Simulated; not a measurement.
# Co2ScSn, ωPBEh: a self-consistent calculation at fixed positions

Program: an electronic-structure code (development build), plane waves with its own PAW datasets. The cell is strained, with displaced atoms. It was generated, and needn't be a real material.

## Input

Lengths are in Å, energies in eV and positions fractional. Keys for the starting density, mixing and convergence are left out.

```yaml
crystal:
  lattice:
    - [0.014799, 3.095797, 3.115745]
    - [3.117677, 0.022141, 3.108402]
    - [3.112171, 3.082948, 0.027648]
  atoms:
    - { symbol: Co, position: [0.257801, 0.239519, 0.231587], spin: -3.0 }
    - { symbol: Co, position: [0.752789, 0.770644, 0.731659], spin: 3.0 }
    - { symbol: Sc, position: [0.489774, 0.493719, 0.504058], spin: 0.0 }
    - { symbol: Sn, position: [0.010054, 0.990477, 0.005079], spin: 0.0 }
kpoints:
  mp_grid: { grid: [5, 5, 5], shift: [0, 0, 0] }
magnetization:
  spin_polarized: true
scf:
  occupations: { method: fermi_dirac }
hamiltonian:
  pseudopotentials: { kind: paw }
  xc: wpbeh
basis:
  ecutwfc: 420
```

## Result

- Free energy: -18413.1515 eV per cell, -4603.2879 eV per atom (its zero depends on the PAW datasets)
- Energy extrapolated to zero smearing: -18413.1130 eV per cell
- Valence electrons: 59
- k-points at the start of the run: 63
- Spin: collinear
- Total spin moment of the cell: about 2.5 μB

Electrons near each atom are the smooth valence density's integral over a sphere (radii in Å: Co 1.39, Sc 1.40, Sn 1.40). The spheres may overlap, only waves up to 11 Å⁻¹ are summed, and the values aren't ionic charges. The spin moments are the program's own, from other spheres that don't overlap.

| Atom | Electrons | Spin moment, μB |
|---|---|---|
| Co 1 | 16.78 | 1.60 |
| Co 2 | 16.79 | 1.60 |
| Sc 3 | 9.78 | -0.28 |
| Sn 4 | 12.52 | 0.00 |

Long-wave Fourier components of the smooth valence density, as the integral over the cell of the density times exp(-iG·r), in electrons:

| h k l | d, Å | Re | Im |
|---|---|---|---|
| 1 1 1 | 3.598 | -0.15 | -1.02 |
| 1 0 0 | 3.575 | 1.67 | -1.05 |
| 0 1 0 | 3.564 | 4.79 | 0.18 |
| 0 0 1 | 3.556 | 2.10 | -0.10 |
| 0 1 1 | 3.107 | -10.6 | -1.82 |
| 1 1 0 | 3.098 | -10.7 | 2.33 |
| 1 0 1 | 3.078 | -10.7 | -2.66 |
| 1 2 1 | 2.201 | 30.8 | 1.05 |
| 2 1 1 | 2.196 | 31.0 | 0.42 |
| 1 1 2 | 2.190 | 30.6 | 3.25 |
| 1 0 -1 | 2.187 | 30.8 | -2.84 |
| 1 -1 0 | 2.184 | 30.7 | -0.63 |
| 0 1 -1 | 2.171 | 30.4 | -2.19 |
| 1 2 2 | 1.879 | 4.31 | 0.07 |

This state isn't known to be the ground state.
